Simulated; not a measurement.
# VF6Zr, a composed functional: a self-consistent calculation at fixed positions

Program: an electronic-structure code (development build), plane waves with its own PAW datasets. The cell is a known structure type with other elements put in, at an estimated volume. It was generated, and needn't be a real material.

## Input

Lengths are in Å, energies in eV and positions fractional. Keys for the starting density, mixing and convergence are left out.

```yaml
crystal:
  lattice:
    - [0.0, 4.057092, 4.057092]
    - [4.057092, 0.0, 4.057092]
    - [4.057092, 4.057092, 0.0]
  atoms:
    - { symbol: V, position: [0.5, 0.5, 0.5] }
    - { symbol: F, position: [0.24318, 0.24318, 0.75682] }
    - { symbol: F, position: [0.75682, 0.75682, 0.24318] }
    - { symbol: F, position: [0.75682, 0.24318, 0.24318] }
    - { symbol: F, position: [0.24318, 0.75682, 0.75682] }
    - { symbol: F, position: [0.24318, 0.75682, 0.24318] }
    - { symbol: F, position: [0.75682, 0.24318, 0.75682] }
    - { symbol: Zr, position: [0.0, 0.0, 0.0] }
kpoints:
  mp_grid: { grid: [2, 2, 2], shift: [0, 0, 0] }
magnetization:
  spin_polarized: false
scf:
  occupations: { method: cold, width: 0.0127 }
hamiltonian:
  pseudopotentials: { kind: paw }
  xc:
    exchange: pbe
    correlation: pbe
    exx: { coeff: 0.263, omega: 0.338 }
basis:
  ecutwfc: 420
```

## Result

The hybrid ran on the mesh above. Its free energy and density were then corrected to a 4×4×4 mesh, by adding the change that a PBE run showed between the two meshes.

- Free energy: -11953.6260 eV per cell, -1494.2032 eV per atom (its zero depends on the PAW datasets)
- Valence electrons: 67
- k-points at the start of the run: 3
- Spin: not polarised

Electrons near each atom are the smooth valence density's integral over a sphere (radii in Å: V 1.40, F 0.96, Zr 1.40). The spheres may overlap, only waves up to 11 Å⁻¹ are summed, and the values aren't ionic charges.

| Atom | Electrons |
|---|---|
| V 1 | 12.07 |
| F 2 | 6.80 |
| F 3 | 6.80 |
| F 4 | 6.80 |
| F 5 | 6.80 |
| F 6 | 6.80 |
| F 7 | 6.80 |
| Zr 8 | 10.73 |

Long-wave Fourier components of the smooth valence density, as its integral over the cell times exp(-iG·r), in electrons:

| h k l | d, Å | Re | Im |
|---|---|---|---|
| 0 0 1 | 4.685 | -0.39 | 0.00 |
| 0 1 0 | 4.685 | -0.39 | 0.00 |
| 1 0 0 | 4.685 | -0.39 | 0.00 |
| 1 1 1 | 4.685 | -0.39 | 0.00 |
| 0 1 1 | 4.057 | 29.7 | 0.00 |
| 1 0 1 | 4.057 | 29.7 | 0.00 |
| 1 1 0 | 4.057 | 29.7 | 0.00 |
| 1 2 1 | 2.869 | 2.85 | 0.00 |
| 2 1 1 | 2.869 | 2.85 | 0.00 |
| 0 1 -1 | 2.869 | 2.85 | 0.00 |
| 1 0 -1 | 2.869 | 2.85 | 0.00 |
| 1 1 2 | 2.869 | 2.85 | 0.00 |
| 1 -1 0 | 2.869 | 2.85 | 0.00 |
| 0 1 2 | 2.446 | -2.99 | 0.00 |

This state isn't known to be the ground state.
